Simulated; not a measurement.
# VSi3, PBEsol: a self-consistent calculation at fixed positions

Program: an electronic-structure code (development build), plane waves with its own PAW datasets. The cell is a known structure type with other elements put in, at an estimated volume. It was generated, and needn't be a real material.

## Input

Lengths are in Å, energies in eV and positions fractional. Keys for the starting density, mixing and convergence are left out.

```yaml
crystal:
  lattice:
    - [3.935014, 0.0, 0.0]
    - [0.0, 3.935014, 0.0]
    - [0.0, 0.0, 3.935014]
  atoms:
    - { symbol: V, position: [0.0, 0.0, 0.0] }
    - { symbol: Si, position: [0.0, 0.5, 0.5] }
    - { symbol: Si, position: [0.5, 0.0, 0.5] }
    - { symbol: Si, position: [0.5, 0.5, 0.0] }
kpoints:
  mp_grid: { grid: [5, 5, 5], shift: [0.5, 0.5, 0.5] }
magnetization:
  spin_polarized: false
scf:
  occupations: { method: fermi_dirac, width: 0.0587 }
  lower_state_search: "off"
hamiltonian:
  pseudopotentials: { kind: paw }
  xc: pbesol
basis:
  ecutwfc: 420
```

## Result

- Free energy: -4748.8231 eV per cell, -1187.2058 eV per atom (its zero depends on the PAW datasets)
- Energy extrapolated to zero smearing: -4748.7959 eV per cell
- Valence electrons: 25
- k-points at the start of the run: 10
- Spin: not polarised

Electrons near each atom are the smooth valence density's integral over a sphere (radii in Å: V 1.40, Si 1.40). The spheres may overlap, only waves up to 11 Å⁻¹ are summed, and the values aren't ionic charges.

| Atom | Electrons |
|---|---|
| V 1 | 12.12 |
| Si 2 | 3.30 |
| Si 3 | 3.30 |
| Si 4 | 3.30 |

Long-wave Fourier components of the smooth valence density, as its integral over the cell times exp(-iG·r), in electrons:

| h k l | d, Å | Re | Im |
|---|---|---|---|
| 0 0 1 | 3.935 | 7.96 | 0.00 |
| 0 1 0 | 3.935 | 7.96 | 0.00 |
| 1 0 0 | 3.935 | 7.96 | 0.00 |
| 0 1 1 | 2.783 | 7.03 | 0.00 |
| 0 1 -1 | 2.783 | 7.03 | 0.00 |
| 1 0 1 | 2.783 | 7.03 | 0.00 |
| 1 0 -1 | 2.783 | 7.03 | 0.00 |
| 1 1 0 | 2.783 | 7.03 | 0.00 |
| 1 -1 0 | 2.783 | 7.03 | 0.00 |
| 1 1 1 | 2.272 | 7.27 | 0.00 |
| 1 1 -1 | 2.272 | 7.27 | 0.00 |
| 1 -1 1 | 2.272 | 7.27 | 0.00 |
| 1 -1 -1 | 2.272 | 7.27 | 0.00 |
| 0 0 2 | 1.968 | 5.49 | 0.00 |

This state isn't known to be the ground state.
